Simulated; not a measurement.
# Tl3Pd3Gd3, PBE: a self-consistent calculation at fixed positions

Program: an electronic-structure code (development build), plane waves with its own PAW datasets. The cell is strained, with displaced atoms. It was generated, and needn't be a real material.

## Input

Lengths are in Å, energies in eV and positions fractional. Keys for the starting density, mixing and convergence are left out.

```yaml
crystal:
  lattice:
    - [3.918783, 6.733335, -0.135632]
    - [-3.718865, 6.617912, -0.013044]
    - [-0.060094, -0.042079, 3.704945]
  atoms:
    - { symbol: Tl, position: [0.227298, 0.766991, 0.047274] }
    - { symbol: Tl, position: [0.728025, 0.039955, 0.985886] }
    - { symbol: Tl, position: [0.982472, 0.247237, 0.982892] }
    - { symbol: Pd, position: [0.954419, 0.021178, 0.439682] }
    - { symbol: Pd, position: [0.378178, 0.347826, 0.982729] }
    - { symbol: Pd, position: [0.671802, 0.654141, 0.016232] }
    - { symbol: Gd, position: [0.620344, 0.382298, 0.580996] }
    - { symbol: Gd, position: [0.468741, 0.981805, 0.551563] }
    - { symbol: Gd, position: [0.001672, 0.594619, 0.528145] }
kpoints:
  mp_grid: { grid: [3, 3, 5], shift: [0.5, 0.5, 0.0] }
magnetization:
  spin_polarized: true
scf:
  occupations: { method: fermi_dirac }
hamiltonian:
  pseudopotentials: { kind: paw }
  xc: pbe
basis:
  ecutwfc: 420
```

## Result

- Free energy: -83248.7932 eV per cell, -9249.8659 eV per atom (its zero depends on the PAW datasets)
- Energy extrapolated to zero smearing: -83248.6934 eV per cell
- Valence electrons: 147
- k-points at the start of the run: 23
- Spin: collinear
- Total spin moment of the cell: about -7.1 μB

Electrons near each atom are the smooth valence density's integral over a sphere (radii in Å: Tl 1.40, Pd 1.40, Gd 1.40). The spheres may overlap, only waves up to 11 Å⁻¹ are summed, and the values aren't ionic charges. The spin moments are the program's own, from other spheres that don't overlap.

| Atom | Electrons | Spin moment, μB |
|---|---|---|
| Tl 1 | 11.49 | 0.00 |
| Tl 2 | 11.93 | 0.00 |
| Tl 3 | 11.60 | 0.00 |
| Pd 4 | 17.88 | -0.01 |
| Pd 5 | 17.52 | 0.00 |
| Pd 6 | 17.42 | 0.00 |
| Gd 7 | 16.08 | -6.85 |
| Gd 8 | 15.83 | 6.91 |
| Gd 9 | 15.73 | -6.95 |

Long-wave Fourier components of the smooth valence density, as its integral over the cell times exp(-iG·r), in electrons:

| h k l | d, Å | Re | Im |
|---|---|---|---|
| 1 0 0 | 6.711 | -3.78 | 16.6 |
| 1 1 0 | 6.672 | 7.98 | 8.45 |
| 0 1 0 | 6.542 | 0.74 | -4.90 |
| 2 1 0 | 3.893 | 23.8 | 2.47 |
| 1 -1 0 | 3.816 | 5.20 | -4.38 |
| 1 2 0 | 3.795 | 18.4 | -13.6 |
| 0 0 1 | 3.703 | 4.84 | 6.37 |
| 2 0 0 | 3.356 | 19.3 | -0.94 |
| 2 2 0 | 3.336 | 9.97 | 6.34 |
| 1 0 -1 | 3.297 | -9.33 | 5.60 |
| 0 2 0 | 3.271 | 11.0 | -2.11 |
| 1 1 -1 | 3.268 | 0.81 | 2.66 |
| 0 1 1 | 3.246 | -4.74 | -7.62 |
| 1 1 1 | 3.208 | -2.23 | -8.79 |

This state isn't known to be the ground state.
